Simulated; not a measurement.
# NiTlO2, r2SCAN +U with spin-orbit coupling: a self-consistent calculation at fixed positions

Program: an electronic-structure code (development build), plane waves with its own PAW datasets. The cell is a known structure type with other elements put in, then strained and with its atoms displaced. It was generated, and needn't be a real material.

## Input

Lengths are in Å, energies in eV and positions fractional. Keys for the starting density, mixing and convergence are left out.

```yaml
crystal:
  lattice:
    - [3.087725, 0.035216, 0.014321]
    - [-1.513365, 2.695734, 0.054912]
    - [0.009507, -1.659558, 6.518382]
  atoms:
    - { symbol: Ni, position: [0.441259, 0.886012, 0.466227], spin: 2, spin_axis: [0.00141, -0.24673, 0.96908] }
    - { symbol: Tl, position: [0.976685, 0.989317, 0.004118] }
    - { symbol: O, position: [0.09568, 0.251321, 0.371093] }
    - { symbol: O, position: [0.906753, 0.749567, 0.643756] }
kpoints:
  mp_grid: { grid: [7, 7, 3], shift: [0.5, 0.0, 0.5] }
magnetization:
  noncollinear: true
  spin_orbit: true
scf:
  occupations: { method: methfessel_paxton, width: 0.0201 }
hamiltonian:
  pseudopotentials: { kind: paw_fr }
  xc: r2scan
  hubbard:
    projectors: all-electron-ortho-atomic
    sites: [{ species: Ni, l: d, u_eff: 4.84 }]
basis:
  ecutwfc: 500
```

## Result

- Free energy: -18401.6597 eV per cell, -4600.4149 eV per atom (its zero depends on the PAW datasets)
- Energy extrapolated to zero smearing: -18401.6597 eV per cell
- Valence electrons: 43
- k-points at the start of the run: 147
- Spin: spinor wavefunctions
- Total spin moment of the cell: about (0.0, -0.2, 1.0) μB

Electrons near each atom are the smooth valence density's integral over a sphere (radii in Å: Ni 1.38, Tl 1.40, O 0.95). The spheres may overlap, only waves up to 11 Å⁻¹ are summed, and the values aren't ionic charges. The spin moments are the program's own, under a smooth weight round each atom that overlaps its neighbours', so an atom can show some of a neighbour's spin and they needn't add up to the total.

| Atom | Electrons | Spin moment (x, y, z), μB |
|---|---|---|
| Ni 1 | 18.31 | 0.00, -0.36, 1.41 |
| Tl 2 | 11.27 | 0.00, 0.00, -0.02 |
| O 3 | 5.78 | 0.00, -0.02, 0.09 |
| O 4 | 5.54 | 0.00, 0.07, -0.27 |

Eigenvalues of the Hubbard occupation matrices (spin and orbital together):

- Ni 1 3d: 0.15 0.18 0.90 0.96 0.99 0.99 0.99 0.99 0.99 1.00

Long-wave Fourier components of the smooth valence density, as its integral over the cell times exp(-iG·r), in electrons:

| h k l | d, Å | Re | Im |
|---|---|---|---|
| 0 0 1 | 6.554 | -12.7 | -3.42 |
| 0 0 2 | 3.277 | 18.8 | 5.45 |
| 1 0 0 | 2.694 | 1.02 | -3.80 |
| 0 1 -1 | 2.669 | 1.12 | -5.23 |
| 0 1 0 | 2.644 | 15.4 | 8.58 |
| 1 -1 0 | 2.639 | -1.41 | 4.78 |
| 1 0 -1 | 2.592 | 17.1 | 2.94 |
| 1 -1 1 | 2.555 | 20.0 | -1.51 |
| 1 0 1 | 2.403 | 7.96 | 7.57 |
| 1 -1 -1 | 2.352 | 7.71 | -6.02 |
| 0 1 -2 | 2.329 | 9.06 | 3.36 |
| 0 1 1 | 2.281 | -7.38 | -8.72 |
| 1 0 -2 | 2.200 | -11.3 | 1.14 |
| 1 -1 2 | 2.187 | -12.6 | -0.15 |

This state isn't known to be the ground state.
